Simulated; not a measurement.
# Sn8Sb8P, r2SCAN: a self-consistent calculation at fixed positions

Program: an electronic-structure code (development build), plane waves with its own PAW datasets. The cell is a crystal's, with a point defect. It was generated, and needn't be a real material.

## Input

Lengths are in Å, energies in eV and positions fractional. Keys for the starting density, mixing and convergence are left out.

```yaml
crystal:
  lattice:
    - [7.096413, -0.079316, 0.073033]
    - [-0.079316, 7.111488, 0.084625]
    - [0.073033, 0.084625, 7.237207]
  atoms:
    - { symbol: Sn, position: [0.252696, 0.235817, 0.246246] }
    - { symbol: Sn, position: [0.247948, 0.244975, 0.745791] }
    - { symbol: Sn, position: [0.25672, 0.742882, 0.265475] }
    - { symbol: Sn, position: [0.241624, 0.742387, 0.746886] }
    - { symbol: Sn, position: [0.755969, 0.257899, 0.247892] }
    - { symbol: Sn, position: [0.755601, 0.251521, 0.749613] }
    - { symbol: Sn, position: [0.742694, 0.748872, 0.244803] }
    - { symbol: Sn, position: [0.755836, 0.758694, 0.751979] }
    - { symbol: Sb, position: [0.996275, 0.994346, 0.008258] }
    - { symbol: Sb, position: [0.006426, 0.99158, 0.492521] }
    - { symbol: Sb, position: [0.998926, 0.509216, 0.99441] }
    - { symbol: Sb, position: [0.985841, 0.490646, 0.502826] }
    - { symbol: Sb, position: [0.492442, 0.000468, 4.4e-05] }
    - { symbol: Sb, position: [0.496444, 0.003354, 0.498967] }
    - { symbol: Sb, position: [0.490095, 0.497911, 0.007755] }
    - { symbol: Sb, position: [0.502017, 0.497654, 0.495712] }
    - { symbol: P, position: [0.730921, 0.866947, 0.00902] }
kpoints:
  mp_grid: { grid: [3, 3, 3], shift: [0.5, 0.0, 0.5] }
magnetization:
  spin_polarized: false
scf:
  occupations: { method: fermi_dirac }
  lower_state_search: "off"
hamiltonian:
  pseudopotentials: { kind: paw }
  xc: r2scan
basis:
  ecutwfc: 500
```

## Result

- Free energy: -101040.8735 eV per cell, -5943.5808 eV per atom (its zero depends on the PAW datasets)
- Energy extrapolated to zero smearing: -101040.7651 eV per cell
- Valence electrons: 237
- k-points at the start of the run: 14
- Spin: not polarised

Electrons near each atom are the smooth valence density's integral over a sphere (radii in Å: Sn 1.40, Sb 1.40, P 1.39). The spheres may overlap, only waves up to 11 Å⁻¹ are summed, and the values aren't ionic charges.

| Atom | Electrons |
|---|---|
| Sn 1 | 12.29 |
| Sn 2 | 12.27 |
| Sn 3 | 12.29 |
| Sn 4 | 12.28 |
| Sn 5 | 12.29 |
| Sn 6 | 12.29 |
| Sn 7 | 13.00 |
| Sn 8 | 12.76 |
| Sb 9 | 13.61 |
| Sb 10 | 13.16 |
| Sb 11 | 13.18 |
| Sb 12 | 13.16 |
| Sb 13 | 13.76 |
| Sb 14 | 13.15 |
| Sb 15 | 13.16 |
| Sb 16 | 13.14 |
| P 17 | 7.47 |

Long-wave Fourier components of the smooth valence density, as its integral over the cell times exp(-iG·r), in electrons:

| h k l | d, Å | Re | Im |
|---|---|---|---|
| 0 0 1 | 7.234 | 3.37 | -1.90 |
| 0 1 0 | 7.109 | 2.98 | 3.58 |
| 1 0 0 | 7.094 | 0.34 | 3.59 |
| 0 1 1 | 5.132 | 2.65 | 2.49 |
| 1 0 1 | 5.119 | -0.15 | 6.78 |
| 1 -1 0 | 5.079 | 2.28 | -0.33 |
| 1 0 -1 | 5.013 | -0.48 | 1.23 |
| 0 1 -1 | 5.011 | 2.21 | 3.79 |
| 1 1 0 | 4.965 | -2.78 | 0.89 |
| 1 -1 -1 | 4.161 | 3.52 | 6.00 |
| 1 1 1 | 4.155 | -7.07 | 2.44 |
| 1 -1 1 | 4.153 | 3.49 | 0.88 |
| 1 1 -1 | 4.035 | -1.05 | 6.82 |
| 0 0 2 | 3.617 | 9.03 | -0.52 |

This state isn't known to be the ground state.
